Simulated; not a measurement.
# Pd2Sb2LaY, PBE: a self-consistent calculation at fixed positions

Program: an electronic-structure code (development build), plane waves with its own PAW datasets. The cell is a crystal's, with a point defect. It was generated, and needn't be a real material.

## Input

Lengths are in Å, energies in eV and positions fractional. Keys for the starting density, mixing and convergence are left out.

```yaml
crystal:
  lattice:
    - [-3.424757, -0.003014, 3.424903]
    - [3.42163, 0.017216, 3.421776]
    - [0.020229, 6.840115, 0.014202]
  atoms:
    - { symbol: Pd, position: [0.008394, 0.018419, 0.019307] }
    - { symbol: Pd, position: [0.455843, 0.499893, 0.464236] }
    - { symbol: Sb, position: [0.058006, 0.96873, 0.491735] }
    - { symbol: Sb, position: [0.538389, 0.450822, 0.986931] }
    - { symbol: La, position: [0.9885, 0.509632, 0.217418] }
    - { symbol: "Y", position: [0.562149, 0.947014, 0.748891] }
kpoints:
  mp_grid: { grid: [4, 4, 3], shift: [0.0, 0.5, 0.0] }
magnetization:
  spin_polarized: false
scf:
  occupations: { method: fermi_dirac }
  lower_state_search: "off"
hamiltonian:
  pseudopotentials: { kind: paw }
  xc: pbe
basis:
  ecutwfc: 420
```

## Result

- Free energy: -37014.8852 eV per cell, -6169.1475 eV per atom (its zero depends on the PAW datasets)
- Energy extrapolated to zero smearing: -37014.8209 eV per cell
- Valence electrons: 88
- k-points at the start of the run: 24
- Spin: not polarised

Electrons near each atom are the smooth valence density's integral over a sphere (radii in Å: Pd 1.40, Sb 1.40, La 1.40, Y 1.40). The spheres may overlap, only waves up to 11 Å⁻¹ are summed, and the values aren't ionic charges.

| Atom | Electrons |
|---|---|
| Pd 1 | 17.27 |
| Pd 2 | 17.18 |
| Sb 3 | 13.20 |
| Sb 4 | 13.33 |
| La 5 | 8.52 |
| Y 6 | 8.94 |

Long-wave Fourier components of the smooth valence density, as its integral over the cell times exp(-iG·r), in electrons:

| h k l | d, Å | Re | Im |
|---|---|---|---|
| 0 0 1 | 6.840 | 2.00 | -4.67 |
| 1 0 0 | 4.843 | -0.04 | -2.83 |
| 0 1 0 | 4.839 | 0.51 | -0.04 |
| 0 1 1 | 3.964 | 3.48 | 5.25 |
| 1 0 -1 | 3.955 | 11.0 | 21.6 |
| 1 0 1 | 3.950 | 3.98 | -2.54 |
| 0 1 -1 | 3.937 | 6.83 | -19.0 |
| 1 1 0 | 3.423 | 33.5 | 0.69 |
| 1 -1 0 | 3.423 | 32.5 | -2.68 |
| 0 0 2 | 3.420 | 32.9 | 3.04 |
| 1 -1 -1 | 3.068 | 3.03 | 1.19 |
| 1 1 1 | 3.066 | -0.18 | -8.04 |
| 1 1 -1 | 3.056 | -0.22 | 1.88 |
| 1 -1 1 | 3.054 | -3.26 | -6.19 |

This state isn't known to be the ground state.
